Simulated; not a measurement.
# Yb2P2, r2SCAN +U: a self-consistent calculation at fixed positions

Program: an electronic-structure code (development build), plane waves with its own PAW datasets. The cell matches entry 1539819 of the Crystallography Open Database, at 1.038 times its volume per atom.

## Input

Lengths are in Å, energies in eV and positions fractional. Keys for the starting density, mixing and convergence are left out.

```yaml
crystal:
  lattice:
    - [2.81081898, 5.62163797, 2.81081898]
    - [2.81081898, 0.0, 2.81081898]
    - [-2.81081898, 0.0, 2.81081898]
  atoms:
    - { symbol: Yb, position: [0.0, 0.5, 0.5], spin: 1.0 }
    - { symbol: Yb, position: [0.5, 0.5, 0.0], spin: -1.0 }
    - { symbol: P, position: [0.0, 0.0, 0.0], spin: 0.0 }
    - { symbol: P, position: [0.5, 0.0, 0.5], spin: 0.0 }
kpoints:
  mp_grid: { grid: [3, 6, 5], shift: [0.0, 0.0, 0.5] }
magnetization:
  spin_polarized: true
scf:
  occupations: { method: fermi_dirac, width: 0.0251 }
hamiltonian:
  pseudopotentials: { kind: paw }
  xc: r2scan
  hubbard:
    projectors: all-electron-ortho-atomic
    sites: [{ species: Yb, l: f, u_eff: 5.0 }]
basis:
  ecutwfc: 500
```

## Result

- Free energy: -29134.8613 eV per cell, -7283.7153 eV per atom (its zero depends on the PAW datasets)
- Energy extrapolated to zero smearing: -29134.8589 eV per cell
- Valence electrons: 58
- k-points at the start of the run: 46 (the crystal's symmetry wasn't imposed)
- Spin: collinear
- Total spin moment of the cell: about 0.0 μB

Electrons near each atom are the smooth valence density's integral over a sphere (radii in Å: Yb 1.40, P 1.39). The spheres may overlap, only waves up to 11 Å⁻¹ are summed, and the values aren't ionic charges. The spin moments are the program's own, from other spheres that don't overlap.

| Atom | Electrons | Spin moment, μB |
|---|---|---|
| Yb 1 | 21.85 | 0.95 |
| Yb 2 | 21.85 | -0.95 |
| P 3 | 4.69 | 0.00 |
| P 4 | 4.69 | 0.00 |

Long-wave Fourier components of the smooth valence density, as its integral over the cell times exp(-iG·r), in electrons:

| h k l | d, Å | Re | Im |
|---|---|---|---|
| 0 1 0 | 3.246 | -29.6 | 0.00 |
| 1 0 1 | 3.246 | -29.6 | 0.00 |
| 1 0 -1 | 3.246 | -29.6 | 0.00 |
| 2 1 0 | 3.246 | -29.5 | 0.00 |
| 2 0 0 | 2.811 | 34.3 | 0.00 |
| 1 1 1 | 2.811 | 34.3 | 0.00 |
| 1 1 -1 | 2.811 | 34.3 | 0.00 |
| 1 -1 1 | 1.988 | 23.8 | 0.00 |
| 1 -1 -1 | 1.988 | 23.8 | 0.00 |
| 3 1 1 | 1.988 | 23.8 | 0.00 |
| 3 1 -1 | 1.988 | 23.8 | 0.00 |
| 0 0 2 | 1.988 | 23.8 | 0.00 |
| 2 2 0 | 1.988 | 23.8 | 0.00 |
| 2 -1 0 | 1.695 | -19.4 | 0.00 |

This state isn't known to be the ground state.
